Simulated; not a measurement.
# Pd2Co2O4, PBE: a self-consistent calculation at fixed positions

Program: an electronic-structure code (development build), plane waves with its own PAW datasets. The cell is strained, with displaced atoms. It was generated, and needn't be a real material.

## Input

Lengths are in Å, energies in eV and positions fractional. Keys for the starting density, mixing and convergence are left out.

```yaml
crystal:
  lattice:
    - [4.324145, 2.49534, 0.045866]
    - [-1.42139, 2.460713, 0.008477]
    - [1.480545, 0.874896, 6.066707]
  atoms:
    - { symbol: Pd, position: [0.977916, 0.074594, 0.997337] }
    - { symbol: Pd, position: [0.478516, 0.471472, 0.98946] }
    - { symbol: Co, position: [0.999388, 0.479003, 0.506725] }
    - { symbol: Co, position: [0.469301, 0.94895, 0.533813] }
    - { symbol: O, position: [0.379687, 0.509821, 0.332144] }
    - { symbol: O, position: [0.848472, 0.969426, 0.3566] }
    - { symbol: O, position: [0.108283, 0.98497, 0.674993] }
    - { symbol: O, position: [0.615064, 0.437919, 0.671548] }
kpoints:
  mp_grid: { grid: [4, 6, 3], shift: [0.0, 0.0, 0.0] }
magnetization:
  spin_polarized: false
scf:
  occupations: { method: fermi_dirac }
  lower_state_search: "off"
hamiltonian:
  pseudopotentials: { kind: paw }
  xc: pbe
basis:
  ecutwfc: 420
```

## Result

- Free energy: -26463.4649 eV per cell, -3307.9331 eV per atom (its zero depends on the PAW datasets)
- Energy extrapolated to zero smearing: -26463.4120 eV per cell
- Valence electrons: 94
- k-points at the start of the run: 38
- Spin: not polarised

Electrons near each atom are the smooth valence density's integral over a sphere (radii in Å: Pd 1.40, Co 1.39, O 0.95). The spheres may overlap, only waves up to 11 Å⁻¹ are summed, and the values aren't ionic charges.

| Atom | Electrons |
|---|---|
| Pd 1 | 17.30 |
| Pd 2 | 17.42 |
| Co 3 | 17.65 |
| Co 4 | 17.92 |
| O 5 | 5.64 |
| O 6 | 5.64 |
| O 7 | 5.77 |
| O 8 | 5.74 |

Long-wave Fourier components of the smooth valence density, as its integral over the cell times exp(-iG·r), in electrons:

| h k l | d, Å | Re | Im |
|---|---|---|---|
| 0 0 1 | 6.051 | -10.1 | 5.85 |
| 1 0 0 | 4.791 | -0.36 | -1.86 |
| 1 0 1 | 4.408 | 0.24 | -0.29 |
| 1 0 -1 | 3.328 | -1.20 | 3.32 |
| 0 0 2 | 3.025 | 39.0 | -3.38 |
| 1 0 2 | 2.962 | 0.70 | 1.24 |
| 0 1 0 | 2.842 | -1.28 | -4.85 |
| 0 1 1 | 2.578 | 0.59 | -6.46 |
| 0 1 -1 | 2.566 | -1.97 | -10.4 |
| 2 0 1 | 2.479 | 8.91 | 5.73 |
| 1 -1 0 | 2.446 | 4.88 | 7.16 |
| 1 1 0 | 2.442 | 8.42 | -4.61 |
| 2 0 0 | 2.395 | 39.3 | 9.13 |
| 1 1 1 | 2.391 | 41.0 | 5.27 |

This state isn't known to be the ground state.
